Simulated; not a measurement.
# P2Pd2Sr, r2SCAN: a self-consistent calculation at fixed positions

Program: an electronic-structure code (development build), plane waves with its own PAW datasets. The cell is strained, with displaced atoms. It was generated, and needn't be a real material.

## Input

Lengths are in Å, energies in eV and positions fractional. Keys for the starting density, mixing and convergence are left out.

```yaml
crystal:
  lattice:
    - [0.03765, 4.302537, -0.002908]
    - [4.282639, 0.03765, 0.026317]
    - [2.12999, 2.173426, -4.909063]
  atoms:
    - { symbol: P, position: [0.395615, 0.372526, 0.239058] }
    - { symbol: P, position: [0.622542, 0.600008, 0.780707] }
    - { symbol: Pd, position: [0.764884, 0.27995, 0.490272] }
    - { symbol: Pd, position: [0.259235, 0.761967, 0.51126] }
    - { symbol: Sr, position: [0.963464, 0.98414, 0.008337] }
kpoints:
  mp_grid: { grid: [5, 5, 4], shift: [0.5, 0.0, 0.0] }
magnetization:
  spin_polarized: false
scf:
  occupations: { method: cold, width: 0.0729 }
  lower_state_search: "off"
hamiltonian:
  pseudopotentials: { kind: paw }
  xc: r2scan
basis:
  ecutwfc: 500
```

## Result

- Free energy: -19049.3370 eV per cell, -3809.8674 eV per atom (its zero depends on the PAW datasets)
- Energy extrapolated to zero smearing: -19049.3371 eV per cell
- Valence electrons: 56
- k-points at the start of the run: 51
- Spin: not polarised

Electrons near each atom are the smooth valence density's integral over a sphere (radii in Å: P 1.39, Pd 1.40, Sr 1.40). The spheres may overlap, only waves up to 11 Å⁻¹ are summed, and the values aren't ionic charges.

| Atom | Electrons |
|---|---|
| P 1 | 4.79 |
| P 2 | 4.73 |
| Pd 3 | 17.44 |
| Pd 4 | 17.43 |
| Sr 5 | 8.11 |

Long-wave Fourier components of the smooth valence density, as the integral over the cell of the density times exp(-iG·r), in electrons:

| h k l | d, Å | Re | Im |
|---|---|---|---|
| 0 0 1 | 4.920 | -22.3 | -0.29 |
| 0 1 0 | 3.944 | 0.32 | 0.47 |
| 1 0 1 | 3.944 | 3.23 | 1.47 |
| 1 0 0 | 3.940 | 2.24 | 1.61 |
| 0 1 1 | 3.909 | 1.67 | 0.23 |
| 1 1 1 | 3.062 | -15.0 | 6.22 |
| 1 -1 0 | 3.009 | -15.4 | -1.24 |
| 0 1 -1 | 2.620 | 7.64 | 0.43 |
| 1 0 2 | 2.610 | 2.76 | 0.43 |
| 1 1 0 | 2.609 | 24.1 | -3.02 |
| 1 0 -1 | 2.607 | 3.25 | 1.19 |
| 1 1 2 | 2.591 | 24.0 | -3.61 |
| 0 1 2 | 2.589 | 6.60 | -0.31 |
| 1 -1 1 | 2.578 | 24.3 | 1.28 |

This state isn't known to be the ground state.
